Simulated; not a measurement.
# Co4C2, LDA with spin-orbit coupling: a self-consistent calculation at fixed positions

Program: an electronic-structure code (development build), plane waves with its own PAW datasets. The cell matches entry 1528415 of the Crystallography Open Database, at 1.048 times its volume per atom.

## Input

Lengths are in Å, energies in eV and positions fractional. Keys for the starting density, mixing and convergence are left out.

```yaml
crystal:
  lattice:
    - [2.94264767, 0.0, 0.0]
    - [0.0, 4.51671886, 0.0]
    - [0.0, 0.0, 4.43972183]
  atoms:
    - { symbol: Co, position: [0.0, 0.347, 0.258], spin: 3, spin_axis: [-0.48828, -0.73983, 0.46284] }
    - { symbol: Co, position: [0.5, 0.153, 0.758], spin: 3, spin_axis: [-0.48828, -0.73983, 0.46284] }
    - { symbol: Co, position: [0.0, 0.653, 0.742], spin: 3, spin_axis: [-0.48828, -0.73983, 0.46284] }
    - { symbol: Co, position: [0.5, 0.847, 0.242], spin: 3, spin_axis: [-0.48828, -0.73983, 0.46284] }
    - { symbol: C, position: [0.0, 0.0, 0.0] }
    - { symbol: C, position: [0.5, 0.5, 0.5] }
kpoints:
  mp_grid: { grid: [6, 4, 4], shift: [0.0, 0.0, 0.0] }
magnetization:
  noncollinear: true
  spin_orbit: true
scf:
  occupations: { method: fermi_dirac, width: 0.0404 }
hamiltonian:
  pseudopotentials: { kind: paw_fr }
  xc: lda
basis:
  ecutwfc: 420
```

## Result

- Free energy: -20737.2894 eV per cell, -3456.2149 eV per atom (its zero depends on the PAW datasets)
- Energy extrapolated to zero smearing: -20737.2752 eV per cell
- Valence electrons: 76
- k-points at the start of the run: 52
- Spin: spinor wavefunctions, with every site's spin moment under 0.01 μB

Electrons near each atom are the smooth valence density's integral over a sphere (radii in Å: Co 1.39, C 1.06). The spheres may overlap, only waves up to 11 Å⁻¹ are summed, and the values aren't ionic charges.

| Atom | Electrons |
|---|---|
| Co 1 | 17.26 |
| Co 2 | 17.26 |
| Co 3 | 17.26 |
| Co 4 | 17.26 |
| C 5 | 4.01 |
| C 6 | 4.01 |

Long-wave Fourier components of the smooth valence density, as its integral over the cell times exp(-iG·r), in electrons:

| h k l | d, Å | Re | Im |
|---|---|---|---|
| 0 1 1 | 3.166 | 6.32 | 0.00 |
| 0 1 -1 | 3.166 | 6.32 | 0.00 |
| 1 1 0 | 2.466 | -22.1 | 0.00 |
| 1 -1 0 | 2.466 | -22.1 | 0.00 |
| 1 0 1 | 2.453 | 1.26 | 0.00 |
| 1 0 -1 | 2.453 | 1.26 | 0.00 |
| 0 2 0 | 2.258 | -11.4 | 0.00 |
| 0 0 2 | 2.220 | -38.4 | 0.00 |
| 1 1 1 | 2.155 | -33.3 | 0.00 |
| 1 1 -1 | 2.155 | 33.3 | 0.00 |
| 1 -1 1 | 2.155 | 33.3 | 0.00 |
| 1 -1 -1 | 2.155 | -33.3 | 0.00 |
| 0 2 1 | 2.013 | 36.0 | 0.00 |
| 0 2 -1 | 2.013 | -36.0 | 0.00 |

This state isn't known to be the ground state.
